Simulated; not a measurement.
# Ti2Ge2Eu2, PBE: a self-consistent calculation at fixed positions

Program: an electronic-structure code (development build), plane waves with its own PAW datasets. The cell is a known structure type with other elements put in, then strained and with its atoms displaced. It was generated, and needn't be a real material.

## Input

Lengths are in Å, energies in eV and positions fractional. Keys for the starting density, mixing and convergence are left out.

```yaml
crystal:
  lattice:
    - [0.004532, 4.101249, 0.004366]
    - [4.112077, 0.004532, -0.016773]
    - [2.090177, 2.044593, -7.734647]
  atoms:
    - { symbol: Ti, position: [0.521177, 0.990538, 0.000782], spin: 1, spin_axis: [0.25278, 0.24726, -0.9354] }
    - { symbol: Ti, position: [0.033876, 0.551799, 0.989006], spin: -1, spin_axis: [0.25278, 0.24726, -0.9354] }
    - { symbol: Ge, position: [0.151246, 0.185313, 0.736381] }
    - { symbol: Ge, position: [0.85773, 0.896163, 0.275393] }
    - { symbol: Eu, position: [0.294422, 0.325537, 0.348138], spin: 7, spin_axis: [0.25278, 0.24726, -0.9354] }
    - { symbol: Eu, position: [0.658652, 0.658099, 0.634126], spin: -7, spin_axis: [0.25278, 0.24726, -0.9354] }
kpoints:
  mp_grid: { grid: [5, 5, 3], shift: [0.5, 0.5, 0.5] }
magnetization:
  noncollinear: true
  spin_orbit: false
scf:
  occupations: { method: fermi_dirac }
hamiltonian:
  pseudopotentials: { kind: paw }
  xc: pbe
basis:
  ecutwfc: 420
```

## Result

- Free energy: -31124.2849 eV per cell, -5187.3808 eV per atom (its zero depends on the PAW datasets)
- Energy extrapolated to zero smearing: -31124.1396 eV per cell
- Valence electrons: 86
- k-points at the start of the run: 38
- Spin: spinor wavefunctions
- Total spin moment of the cell: about (-4.0, -3.9, 14.8) μB

Electrons near each atom are the smooth valence density's integral over a sphere (radii in Å: Ti 1.40, Ge 1.40, Eu 1.40). The spheres may overlap, only waves up to 11 Å⁻¹ are summed, and the values aren't ionic charges. The spin moments are the program's own, under a smooth weight round each atom that overlaps its neighbours', so an atom can show some of a neighbour's spin and they needn't add up to the total.

| Atom | Electrons | Spin moment (x, y, z), μB |
|---|---|---|
| Ti 1 | 10.74 | -0.19, -0.18, 0.70 |
| Ti 2 | 10.75 | -0.18, -0.18, 0.68 |
| Ge 3 | 13.15 | 0.01, 0.01, -0.02 |
| Ge 4 | 13.13 | 0.01, 0.01, -0.03 |
| Eu 5 | 14.91 | -1.59, -1.55, 5.88 |
| Eu 6 | 14.93 | -1.59, -1.55, 5.88 |

Long-wave Fourier components of the smooth valence density, as its integral over the cell times exp(-iG·r), in electrons:

| h k l | d, Å | Re | Im |
|---|---|---|---|
| 0 0 1 | 7.728 | -0.32 | -0.24 |
| 0 1 1 | 3.982 | 6.76 | -2.80 |
| 1 0 0 | 3.966 | 3.56 | -2.51 |
| 0 1 0 | 3.966 | 1.73 | -0.74 |
| 1 0 1 | 3.962 | 5.34 | -3.29 |
| 0 0 2 | 3.864 | -9.50 | 2.14 |
| 0 1 2 | 3.227 | 4.36 | 10.3 |
| 1 0 -1 | 3.212 | 2.01 | 0.54 |
| 1 0 2 | 3.205 | 3.73 | 7.31 |
| 0 1 -1 | 3.201 | 3.85 | 7.17 |
| 1 1 1 | 2.907 | 22.8 | 2.44 |
| 1 -1 0 | 2.901 | 23.3 | 6.65 |
| 1 1 2 | 2.725 | -23.7 | -0.46 |
| 1 -1 -1 | 2.722 | -27.9 | -0.22 |

This state isn't known to be the ground state.
